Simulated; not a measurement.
# TiCs2Cl6, r2SCAN +U: a self-consistent calculation at fixed positions

Program: an electronic-structure code (development build), plane waves with its own PAW datasets. The cell is strained, with displaced atoms. It was generated, and needn't be a real material.

## Input

Lengths are in Å, energies in eV and positions fractional. Keys for the starting density, mixing and convergence are left out.

```yaml
crystal:
  lattice:
    - [0.028749, 5.023497, 4.995342]
    - [5.081269, 0.056649, 4.967441]
    - [5.063828, 4.978155, 0.074091]
  atoms:
    - { symbol: Ti, position: [0.00139, 0.98277, 0.015089] }
    - { symbol: Cs, position: [0.260094, 0.244218, 0.24095] }
    - { symbol: Cs, position: [0.735299, 0.732794, 0.748899] }
    - { symbol: Cl, position: [0.776092, 0.243249, 0.201283] }
    - { symbol: Cl, position: [0.227495, 0.753696, 0.234312] }
    - { symbol: Cl, position: [0.246381, 0.762684, 0.770746] }
    - { symbol: Cl, position: [0.756238, 0.227545, 0.771665] }
    - { symbol: Cl, position: [0.210009, 0.237622, 0.776779] }
    - { symbol: Cl, position: [0.754597, 0.771128, 0.23247] }
kpoints:
  mp_grid: { grid: [3, 3, 3], shift: [0.0, 0.0, 0.0] }
magnetization:
  spin_polarized: false
scf:
  occupations: { method: fermi_dirac }
hamiltonian:
  pseudopotentials: { kind: paw }
  xc: r2scan
  hubbard:
    projectors: all-electron-ortho-atomic
    sites: [{ species: Ti, l: d, u: 5.79, j: 0.62 }]
basis:
  ecutwfc: 500
```

## Result

- Free energy: -20391.8455 eV per cell, -2265.7606 eV per atom (its zero depends on the PAW datasets)
- Energy extrapolated to zero smearing: -20391.8455 eV per cell
- Valence electrons: 72
- k-points at the start of the run: 14
- Spin: not polarised

Electrons near each atom are the smooth valence density's integral over a sphere (radii in Å: Ti 1.40, Cs 1.40, Cl 1.28). The spheres may overlap, only waves up to 11 Å⁻¹ are summed, and the values aren't ionic charges.

| Atom | Electrons |
|---|---|
| Ti 1 | 11.14 |
| Cs 2 | 6.70 |
| Cs 3 | 6.70 |
| Cl 4 | 6.31 |
| Cl 5 | 6.32 |
| Cl 6 | 6.28 |
| Cl 7 | 6.27 |
| Cl 8 | 6.30 |
| Cl 9 | 6.30 |

Eigenvalues of the Hubbard occupation matrices (for one spin):

- Ti 1 3d: 0.12 0.13 0.13 0.36 0.37

Long-wave Fourier components of the smooth valence density, as the integral over the cell of the density times exp(-iG·r), in electrons:

| h k l | d, Å | Re | Im |
|---|---|---|---|
| 1 1 1 | 5.825 | 16.0 | 0.45 |
| 1 0 0 | 5.781 | 12.7 | 0.11 |
| 0 1 0 | 5.736 | 12.3 | 0.96 |
| 0 0 1 | 5.710 | 15.7 | -0.66 |
| 0 1 1 | 5.058 | 9.34 | -2.01 |
| 1 0 1 | 4.972 | 8.93 | -0.79 |
| 1 1 0 | 4.943 | 9.17 | -0.71 |
| 1 2 1 | 3.552 | 7.33 | 3.61 |
| 1 1 2 | 3.549 | 8.11 | -0.61 |
| 2 1 1 | 3.542 | 7.64 | -2.19 |
| 1 -1 0 | 3.542 | 7.25 | 0.30 |
| 1 0 -1 | 3.519 | 8.00 | 1.27 |
| 0 1 -1 | 3.470 | 7.17 | 0.37 |
| 1 2 2 | 3.054 | 4.94 | -0.08 |

This state isn't known to be the ground state.
